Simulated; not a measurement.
# CaPb3Cd2Mg2, BLYP: a self-consistent calculation at fixed positions

Program: an electronic-structure code (development build), plane waves with its own PAW datasets. The cell is a stack of two films. It was generated, and needn't be a real material.

## Input

Lengths are in Å, energies in eV and positions fractional. Keys for the starting density, mixing and convergence are left out.

```yaml
crystal:
  lattice:
    - [6.108774, -0.070312, -0.070768]
    - [-0.057063, 5.058166, -0.082805]
    - [-0.081801, -0.117939, 7.178269]
  atoms:
    - { symbol: Ca, position: [0.305655, 0.380077, 0.450007] }
    - { symbol: Pb, position: [0.799844, 0.454201, 0.401835] }
    - { symbol: Pb, position: [0.037966, 0.958451, 0.16799] }
    - { symbol: Pb, position: [0.574648, 0.877661, 0.173278] }
    - { symbol: Cd, position: [0.468392, 0.275399, 0.854159] }
    - { symbol: Cd, position: [0.088715, 0.739127, 0.848762] }
    - { symbol: Mg, position: [0.003073, 0.201369, 0.628587] }
    - { symbol: Mg, position: [0.620246, 0.693039, 0.662733] }
kpoints:
  mp_grid: { grid: [3, 4, 3], shift: [0.0, 0.5, 0.0] }
magnetization:
  spin_polarized: false
scf:
  occupations: { method: fermi_dirac }
  lower_state_search: "off"
hamiltonian:
  pseudopotentials: { kind: paw }
  xc: blyp
basis:
  ecutwfc: 420
```

## Result

- Free energy: -58016.7553 eV per cell, -7252.0944 eV per atom (its zero depends on the PAW datasets)
- Energy extrapolated to zero smearing: -58016.6741 eV per cell
- Valence electrons: 112
- k-points at the start of the run: 18
- Spin: not polarised

Electrons near each atom are the smooth valence density's integral over a sphere (radii in Å: Ca 1.40, Pb 1.40, Cd 1.40, Mg 1.40). The spheres may overlap, only waves up to 11 Å⁻¹ are summed, and the values aren't ionic charges.

| Atom | Electrons |
|---|---|
| Ca 1 | 8.63 |
| Pb 2 | 12.35 |
| Pb 3 | 12.19 |
| Pb 4 | 12.09 |
| Cd 5 | 18.74 |
| Cd 6 | 18.85 |
| Mg 7 | 9.16 |
| Mg 8 | 9.06 |

Long-wave Fourier components of the smooth valence density, as its integral over the cell times exp(-iG·r), in electrons:

| h k l | d, Å | Re | Im |
|---|---|---|---|
| 0 0 1 | 7.174 | 4.25 | 12.7 |
| 1 0 0 | 6.106 | 1.79 | -1.18 |
| 0 1 0 | 5.055 | -2.09 | 2.01 |
| 1 0 -1 | 4.705 | -14.7 | -8.26 |
| 1 0 1 | 4.597 | 6.83 | -12.8 |
| 0 1 -1 | 4.198 | 14.5 | 23.6 |
| 0 1 1 | 4.069 | 21.8 | 1.24 |
| 1 -1 0 | 3.939 | 11.9 | -16.8 |
| 1 1 0 | 3.850 | 3.43 | 8.63 |
| 0 0 2 | 3.587 | -14.0 | 11.5 |
| 1 -1 1 | 3.469 | 7.05 | -15.4 |
| 1 1 -1 | 3.450 | 23.1 | 20.7 |
| 1 -1 -1 | 3.438 | -18.9 | -18.6 |
| 1 1 1 | 3.337 | -9.50 | 29.9 |

This state isn't known to be the ground state.
